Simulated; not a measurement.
# TbEu2GdO4, a composed functional: a self-consistent calculation at fixed positions

Program: an electronic-structure code (development build), plane waves with its own PAW datasets. The cell is a known structure type with other elements put in, then strained and with its atoms displaced. It was generated, and needn't be a real material.

## Input

Lengths are in Å, energies in eV and positions fractional. Keys for the starting density, mixing and convergence are left out.

```yaml
crystal:
  lattice:
    - [3.972704, -0.00943, -0.016578]
    - [-0.00943, 3.873326, 0.117314]
    - [-0.038252, 0.270685, 9.066319]
  atoms:
    - { symbol: Tb, position: [0.965211, 0.00395, 0.017711] }
    - { symbol: Eu, position: [0.502708, 0.520908, 0.714552] }
    - { symbol: Eu, position: [0.516083, 0.523192, 0.266958] }
    - { symbol: Gd, position: [0.009641, 0.984231, 0.484538] }
    - { symbol: O, position: [0.50827, 0.975912, 0.833678] }
    - { symbol: O, position: [0.015492, 0.54642, 0.831524] }
    - { symbol: O, position: [0.520692, 0.979209, 0.155849] }
    - { symbol: O, position: [0.035435, 0.511138, 0.165753] }
kpoints:
  mp_grid: { grid: [5, 5, 2], shift: [0.0, 0.0, 0.0] }
magnetization:
  spin_polarized: false
scf:
  occupations: { method: fermi_dirac }
  lower_state_search: "off"
hamiltonian:
  pseudopotentials: { kind: paw }
  xc: { exchange: { pbe: 0.76, rpbe: 0.24 }, correlation: pbesol }
basis:
  ecutwfc: 420
```

## Result

- Free energy: -39129.2411 eV per cell, -4891.1551 eV per atom (its zero depends on the PAW datasets)
- Energy extrapolated to zero smearing: -39127.8760 eV per cell
- Valence electrons: 95
- k-points at the start of the run: 26
- Spin: not polarised

Electrons near each atom are the smooth valence density's integral over a sphere (radii in Å: Tb 1.40, Eu 1.40, Gd 1.40, O 0.95). The spheres may overlap, only waves up to 11 Å⁻¹ are summed, and the values aren't ionic charges.

| Atom | Electrons |
|---|---|
| Tb 1 | 16.90 |
| Eu 2 | 15.04 |
| Eu 3 | 15.30 |
| Gd 4 | 15.92 |
| O 5 | 5.65 |
| O 6 | 5.62 |
| O 7 | 5.78 |
| O 8 | 5.72 |

Long-wave Fourier components of the smooth valence density, as its integral over the cell times exp(-iG·r), in electrons:

| h k l | d, Å | Re | Im |
|---|---|---|---|
| 0 0 1 | 9.054 | 7.89 | -3.59 |
| 0 0 2 | 4.527 | -6.14 | -3.69 |
| 1 0 0 | 3.973 | 2.47 | 2.94 |
| 0 1 0 | 3.868 | 3.15 | 7.44 |
| 1 0 -1 | 3.649 | 3.25 | 5.60 |
| 0 1 1 | 3.637 | 4.49 | -2.51 |
| 1 0 1 | 3.627 | 5.21 | 0.62 |
| 0 1 -1 | 3.482 | 5.95 | 1.69 |
| 0 1 2 | 3.032 | 39.6 | -1.63 |
| 0 0 3 | 3.018 | -8.49 | -6.51 |
| 1 0 -2 | 2.998 | 38.5 | -0.78 |
| 1 0 2 | 2.974 | 39.0 | 2.95 |
| 0 1 -2 | 2.857 | 39.4 | -4.46 |
| 1 -1 0 | 2.777 | 21.3 | 4.32 |

This state isn't known to be the ground state.
